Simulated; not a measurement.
# Hg2Pr2Cs2Se6, r2SCAN: a self-consistent calculation at fixed positions

Program: an electronic-structure code (development build), plane waves with its own PAW datasets. The cell is strained, with displaced atoms. It was generated, and needn't be a real material.

## Input

Lengths are in Å, energies in eV and positions fractional. Keys for the starting density, mixing and convergence are left out.

```yaml
crystal:
  lattice:
    - [4.305286, 0.019253, 0.031807]
    - [2.117718, -7.693482, -0.067742]
    - [-0.082432, -0.119504, -11.180736]
  atoms:
    - { symbol: Hg, position: [0.428882, 0.101778, 0.763022] }
    - { symbol: Hg, position: [0.538501, 0.912268, 0.248816] }
    - { symbol: Pr, position: [0.001024, 0.999306, 0.976579] }
    - { symbol: Pr, position: [0.98775, 0.027209, 0.509463] }
    - { symbol: Cs, position: [0.726274, 0.519493, 0.725351] }
    - { symbol: Cs, position: [0.265606, 0.491784, 0.25285] }
    - { symbol: Se, position: [0.380115, 0.253479, 0.943801] }
    - { symbol: Se, position: [0.666405, 0.742635, 0.453214] }
    - { symbol: Se, position: [0.654582, 0.747346, 0.036653] }
    - { symbol: Se, position: [0.340973, 0.254176, 0.552873] }
    - { symbol: Se, position: [0.070677, 0.877825, 0.75325] }
    - { symbol: Se, position: [0.9571, 0.116646, 0.251078] }
kpoints:
  mp_grid: { grid: [4, 3, 2], shift: [0.0, 0.0, 0.5] }
magnetization:
  spin_polarized: false
scf:
  occupations: { method: fermi_dirac }
  lower_state_search: "off"
hamiltonian:
  pseudopotentials: { kind: paw }
  xc: r2scan
basis:
  ecutwfc: 500
```

## Result

- Free energy: -85807.1805 eV per cell, -7150.5984 eV per atom (its zero depends on the PAW datasets)
- Energy extrapolated to zero smearing: -85806.8557 eV per cell
- Valence electrons: 180
- k-points at the start of the run: 12
- Spin: not polarised

Electrons near each atom are the smooth valence density's integral over a sphere (radii in Å: Hg 1.40, Pr 1.40, Cs 1.40, Se 1.40). The spheres may overlap, only waves up to 11 Å⁻¹ are summed, and the values aren't ionic charges.

| Atom | Electrons |
|---|---|
| Hg 1 | 18.80 |
| Hg 2 | 18.65 |
| Pr 3 | 10.43 |
| Pr 4 | 10.39 |
| Cs 5 | 6.70 |
| Cs 6 | 6.70 |
| Se 7 | 15.22 |
| Se 8 | 15.04 |
| Se 9 | 15.04 |
| Se 10 | 15.19 |
| Se 11 | 15.19 |
| Se 12 | 15.12 |

Long-wave Fourier components of the smooth valence density, as the integral over the cell of the density times exp(-iG·r), in electrons:

| h k l | d, Å | Re | Im |
|---|---|---|---|
| 0 0 1 | 11.178 | 0.57 | 4.66 |
| 0 1 0 | 7.702 | 58.1 | -2.18 |
| 0 1 1 | 6.407 | 19.4 | 2.48 |
| 0 1 -1 | 6.279 | -13.1 | 0.52 |
| 0 0 2 | 5.589 | -8.99 | 5.38 |
| 0 1 2 | 4.570 | -19.8 | 6.59 |
| 0 1 -2 | 4.478 | -20.6 | -3.63 |
| 1 0 0 | 4.155 | -20.2 | -2.35 |
| 1 1 0 | 4.136 | -30.4 | -1.78 |
| 1 0 -1 | 3.921 | -25.9 | 0.10 |
| 1 1 -1 | 3.890 | 18.1 | 2.25 |
| 1 0 1 | 3.870 | 17.8 | -0.52 |
| 1 1 1 | 3.869 | -16.3 | 4.03 |
| 0 2 0 | 3.851 | -14.2 | -4.35 |

This state isn't known to be the ground state. Spin polarisation was switched off, and a magnetic state may lie much lower.
